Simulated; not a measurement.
# La2Pd2K2O6, PBE: a self-consistent calculation at fixed positions

Program: an electronic-structure code (development build), plane waves with its own PAW datasets. The cell is a slab in vacuum. It was generated, and needn't be a real material.

## Input

Lengths are in Å, energies in eV and positions fractional. Keys for the starting density, mixing and convergence are left out.

```yaml
crystal:
  lattice:
    - [4.214292, 0.0, 0.0]
    - [-2.277158, 6.334918, 0.0]
    - [0.0, 0.0, 23.00126128]
  atoms:
    - { symbol: La, position: [0.895855, 0.586822, 0.63045505] }
    - { symbol: La, position: [0.342541, 0.721503, 0.36954495] }
    - { symbol: Pd, position: [0.031942, 0.096205, 0.41742225] }
    - { symbol: Pd, position: [0.219431, 0.256458, 0.58499495] }
    - { symbol: K, position: [0.50334, 0.91172, 0.52178715] }
    - { symbol: K, position: [0.741546, 0.435679, 0.48250981] }
    - { symbol: O, position: [0.097017, 0.96382, 0.61531088] }
    - { symbol: O, position: [0.188635, 0.381716, 0.39127129] }
    - { symbol: O, position: [0.697094, 0.268918, 0.5950278] }
    - { symbol: O, position: [0.55324, 0.063576, 0.41199951] }
    - { symbol: O, position: [0.357741, 0.537761, 0.56566856] }
    - { symbol: O, position: [0.957753, 0.802799, 0.43161403] }
kpoints:
  mp_grid: { grid: [5, 3, 1], shift: [0.0, 0.5, 0.0] }
magnetization:
  spin_polarized: true
scf:
  occupations: { method: gaussian, width: 0.0321 }
hamiltonian:
  pseudopotentials: { kind: paw }
  xc: pbe
efield:
  axis: 3
  dipole_correction: true
basis:
  ecutwfc: 420
```

## Result

- Free energy: -32928.1843 eV per cell, -2744.0154 eV per atom (its zero depends on the PAW datasets)
- Energy extrapolated to zero smearing: -32928.1843 eV per cell
- Valence electrons: 112
- k-points at the start of the run: 8
- Spin: collinear, with every site's spin moment under 0.01 μB

Electrons near each atom are the smooth valence density's integral over a sphere (radii in Å: La 1.40, Pd 1.40, K 1.40, O 0.95). The spheres may overlap, only waves up to 11 Å⁻¹ are summed, and the values aren't ionic charges.

| Atom | Electrons |
|---|---|
| La 1 | 8.33 |
| La 2 | 8.34 |
| Pd 3 | 17.75 |
| Pd 4 | 17.80 |
| K 5 | 7.89 |
| K 6 | 7.90 |
| O 7 | 5.56 |
| O 8 | 5.65 |
| O 9 | 5.65 |
| O 10 | 5.62 |
| O 11 | 5.69 |
| O 12 | 5.65 |

Long-wave Fourier components of the smooth valence density, as its integral over the cell times exp(-iG·r), in electrons:

| h k l | d, Å | Re | Im |
|---|---|---|---|
| 0 0 1 | 23.001 | -93.4 | 0.80 |
| 0 0 2 | 11.501 | 47.3 | -0.86 |
| 0 0 3 | 7.667 | 3.85 | -0.02 |
| 0 1 0 | 6.335 | 6.03 | -15.7 |
| 0 1 1 | 6.107 | -0.27 | 5.98 |
| 0 1 -1 | 6.107 | -11.9 | 23.5 |
| 0 0 4 | 5.750 | -38.9 | 1.34 |
| 0 1 2 | 5.549 | -3.76 | 3.72 |
| 0 1 -2 | 5.549 | 14.5 | -25.5 |
| 0 1 3 | 4.884 | 6.52 | -13.4 |
| 0 1 -3 | 4.884 | -11.1 | 18.7 |
| 0 0 5 | 4.600 | 48.8 | -2.22 |
| 0 1 4 | 4.258 | -8.91 | 22.2 |
| 0 1 -4 | 4.258 | 2.43 | -4.36 |

This state isn't known to be the ground state.
